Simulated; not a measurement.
# Se9, PBE: a self-consistent calculation at fixed positions

Program: an electronic-structure code (development build), plane waves with its own PAW datasets. The cell is a slab in vacuum. It was generated, and needn't be a real material.

## Input

Lengths are in Å, energies in eV and positions fractional. Keys for the starting density, mixing and convergence are left out.

```yaml
crystal:
  lattice:
    - [4.343688, 0.0, 0.0]
    - [-2.221568, 3.747846, 0.0]
    - [0.0, 0.0, 22.3302]
  atoms:
    - { symbol: Se, position: [0.261977, 0.025774, 0.032923] }
    - { symbol: Se, position: [0.279326, 0.017669, 0.255474] }
    - { symbol: Se, position: [0.305178, 0.056976, 0.47801] }
    - { symbol: Se, position: [0.018836, 0.237123, 0.108571] }
    - { symbol: Se, position: [0.072037, 0.224324, 0.325962] }
    - { symbol: Se, position: [0.069781, 0.188597, 0.54639] }
    - { symbol: Se, position: [0.832173, 0.806663, 0.180833] }
    - { symbol: Se, position: [0.848443, 0.799578, 0.398155] }
    - { symbol: Se, position: [0.854589, 0.814515, 0.616496] }
kpoints:
  mp_grid: { grid: [5, 5, 1], shift: [0.0, 0.0, 0.0] }
magnetization:
  spin_polarized: false
scf:
  occupations: { method: fermi_dirac, width: 0.0108 }
  lower_state_search: "off"
hamiltonian:
  pseudopotentials: { kind: paw }
  xc: pbe
basis:
  ecutwfc: 420
```

## Result

- Free energy: -49218.7046 eV per cell, -5468.7450 eV per atom (its zero depends on the PAW datasets)
- Energy extrapolated to zero smearing: -49218.7032 eV per cell
- Valence electrons: 144
- k-points at the start of the run: 13
- Spin: not polarised

Electrons near each atom are the smooth valence density's integral over a sphere (radii in Å: Se 1.40). The spheres may overlap, only waves up to 11 Å⁻¹ are summed, and the values aren't ionic charges.

| Atom | Electrons |
|---|---|
| Se 1 | 14.75 |
| Se 2 | 15.11 |
| Se 3 | 15.28 |
| Se 4 | 14.91 |
| Se 5 | 15.18 |
| Se 6 | 15.52 |
| Se 7 | 15.06 |
| Se 8 | 15.03 |
| Se 9 | 15.11 |

Long-wave Fourier components of the smooth valence density, as its integral over the cell times exp(-iG·r), in electrons:

| h k l | d, Å | Re | Im |
|---|---|---|---|
| 0 0 1 | 22.330 | -28.7 | -54.0 |
| 0 0 2 | 11.165 | 16.9 | -24.3 |
| 0 0 3 | 7.443 | -2.06 | 2.41 |
| 0 0 4 | 5.583 | -4.44 | -18.1 |
| 0 0 5 | 4.466 | 6.69 | -4.96 |
| 1 -1 0 | 3.780 | 54.4 | -15.1 |
| 0 1 0 | 3.748 | 55.9 | -8.68 |
| 1 0 0 | 3.737 | 47.3 | -17.4 |
| 1 -1 1 | 3.727 | -26.2 | -12.8 |
| 1 -1 -1 | 3.727 | -17.6 | 16.1 |
| 0 0 6 | 3.722 | -0.04 | -1.23 |
| 0 1 1 | 3.696 | -16.8 | -23.5 |
| 0 1 -1 | 3.696 | -1.71 | 16.2 |
| 1 0 1 | 3.685 | -22.6 | -20.2 |

This state isn't known to be the ground state.
